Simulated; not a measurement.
# Li2Y2Ag2Pb6, a composed functional: a self-consistent calculation at fixed positions

Program: an electronic-structure code (development build), plane waves with its own PAW datasets. The cell is a known structure type with other elements put in, then strained and with its atoms displaced. It was generated, and needn't be a real material.

## Input

Lengths are in Å, energies in eV and positions fractional. Keys for the starting density, mixing and convergence are left out.

```yaml
crystal:
  lattice:
    - [4.062838, -0.015746, -0.013347]
    - [2.057543, -6.739232, -0.021528]
    - [0.033792, -0.022671, -10.300418]
  atoms:
    - { symbol: Li, position: [0.742093, 0.498634, 0.747137] }
    - { symbol: Li, position: [0.247219, 0.506473, 0.243595] }
    - { symbol: "Y", position: [0.997036, 0.997915, 0.002299] }
    - { symbol: "Y", position: [0.007794, 0.006581, 0.501699] }
    - { symbol: Ag, position: [0.483494, 0.060175, 0.746213] }
    - { symbol: Ag, position: [0.529377, 0.939189, 0.25091] }
    - { symbol: Pb, position: [0.356461, 0.279207, 0.952327] }
    - { symbol: Pb, position: [0.655101, 0.719405, 0.452014] }
    - { symbol: Pb, position: [0.643751, 0.724444, 0.049251] }
    - { symbol: Pb, position: [0.361533, 0.278378, 0.550719] }
    - { symbol: Pb, position: [0.078606, 0.843525, 0.748936] }
    - { symbol: Pb, position: [0.90114, 0.152157, 0.250086] }
kpoints:
  mp_grid: { grid: [5, 3, 2], shift: [0.0, 0.0, 0.5] }
magnetization:
  spin_polarized: false
scf:
  occupations: { method: fermi_dirac }
  lower_state_search: "off"
hamiltonian:
  pseudopotentials: { kind: paw }
  xc:
    exchange: { pbe: { weight: 1.0, kappa: 0.852, mu: 0.2275 } }
    correlation: lda
basis:
  ecutwfc: 420
```

## Result

- Free energy: -95615.6402 eV per cell, -7967.9700 eV per atom (its zero depends on the PAW datasets)
- Energy extrapolated to zero smearing: -95615.5250 eV per cell
- Valence electrons: 150
- k-points at the start of the run: 15
- Spin: not polarised

Electrons near each atom are the smooth valence density's integral over a sphere (radii in Å: Li 1.40, Y 1.40, Ag 1.40, Pb 1.40). The spheres may overlap, only waves up to 11 Å⁻¹ are summed, and the values aren't ionic charges.

| Atom | Electrons |
|---|---|
| Li 1 | 2.41 |
| Li 2 | 2.40 |
| Y 3 | 9.39 |
| Y 4 | 9.39 |
| Ag 5 | 18.60 |
| Ag 6 | 18.62 |
| Pb 7 | 12.26 |
| Pb 8 | 12.26 |
| Pb 9 | 12.30 |
| Pb 10 | 12.32 |
| Pb 11 | 12.45 |
| Pb 12 | 12.48 |

Long-wave Fourier components of the smooth valence density, as its integral over the cell times exp(-iG·r), in electrons:

| h k l | d, Å | Re | Im |
|---|---|---|---|
| 0 0 1 | 10.300 | -0.53 | 0.05 |
| 0 1 0 | 6.731 | 50.7 | 0.09 |
| 0 1 1 | 5.646 | 7.00 | 0.20 |
| 0 1 -1 | 5.623 | -7.54 | 0.84 |
| 0 0 2 | 5.150 | -6.67 | -1.92 |
| 0 1 2 | 4.099 | -26.6 | -1.20 |
| 0 1 -2 | 4.082 | -25.8 | 0.42 |
| 1 1 0 | 3.898 | -22.6 | 2.77 |
| 1 0 0 | 3.881 | -22.4 | 2.60 |
| 1 1 1 | 3.655 | -17.6 | 0.43 |
| 1 0 1 | 3.638 | 18.3 | -0.21 |
| 1 1 -1 | 3.636 | 18.4 | 0.54 |
| 1 0 -1 | 3.626 | -18.1 | -0.23 |
| 0 0 3 | 3.433 | 1.52 | 0.05 |

This state isn't known to be the ground state.
